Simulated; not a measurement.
# HgLa, r2SCAN: a self-consistent calculation at fixed positions

Program: an electronic-structure code (development build), plane waves with its own PAW datasets. The cell is a crystal's, with a point defect. It was generated, and needn't be a real material.

## Input

Lengths are in Å, energies in eV and positions fractional. Keys for the starting density, mixing and convergence are left out.

```yaml
crystal:
  lattice:
    - [3.782147, -0.006343, -0.009494]
    - [-0.006343, 3.85701, 0.019795]
    - [-0.009494, 0.019795, 3.817105]
  atoms:
    - { symbol: Hg, position: [0.030136, 0.95624, 0.91269] }
    - { symbol: La, position: [0.582735, 0.520198, 0.487174] }
kpoints:
  mp_grid: { grid: [5, 5, 5], shift: [0.0, 0.0, 0.5] }
magnetization:
  spin_polarized: false
scf:
  occupations: { method: fermi_dirac }
  lower_state_search: "off"
hamiltonian:
  pseudopotentials: { kind: paw }
  xc: r2scan
basis:
  ecutwfc: 500
```

## Result

- Free energy: -20093.4034 eV per cell, -10046.7017 eV per atom (its zero depends on the PAW datasets)
- Energy extrapolated to zero smearing: -20093.3707 eV per cell
- Valence electrons: 31
- k-points at the start of the run: 63
- Spin: not polarised

Electrons near each atom are the smooth valence density's integral over a sphere (radii in Å: Hg 1.40, La 1.40). The spheres may overlap, only waves up to 11 Å⁻¹ are summed, and the values aren't ionic charges.

| Atom | Electrons |
|---|---|
| Hg 1 | 18.77 |
| La 2 | 8.25 |

Long-wave Fourier components of the smooth valence density, as its integral over the cell times exp(-iG·r), in electrons:

| h k l | d, Å | Re | Im |
|---|---|---|---|
| 0 1 0 | 3.857 | 8.74 | 4.79 |
| 0 0 1 | 3.817 | 7.08 | 7.32 |
| 1 0 0 | 3.782 | 9.70 | -0.01 |
| 0 1 1 | 2.727 | 11.0 | 8.26 |
| 1 -1 0 | 2.705 | 13.2 | -6.33 |
| 0 1 -1 | 2.699 | 14.1 | -3.72 |
| 1 1 0 | 2.696 | 13.9 | -0.96 |
| 1 0 -1 | 2.693 | 11.0 | -9.41 |
| 1 0 1 | 2.680 | 13.4 | 2.61 |
| 1 -1 -1 | 2.218 | 2.86 | -6.63 |
| 1 1 1 | 2.206 | 5.38 | 6.37 |
| 1 1 -1 | 2.198 | 6.39 | -2.59 |
| 1 -1 1 | 2.196 | 6.86 | 1.37 |
| 0 2 0 | 1.928 | 7.33 | 3.51 |

This state isn't known to be the ground state.
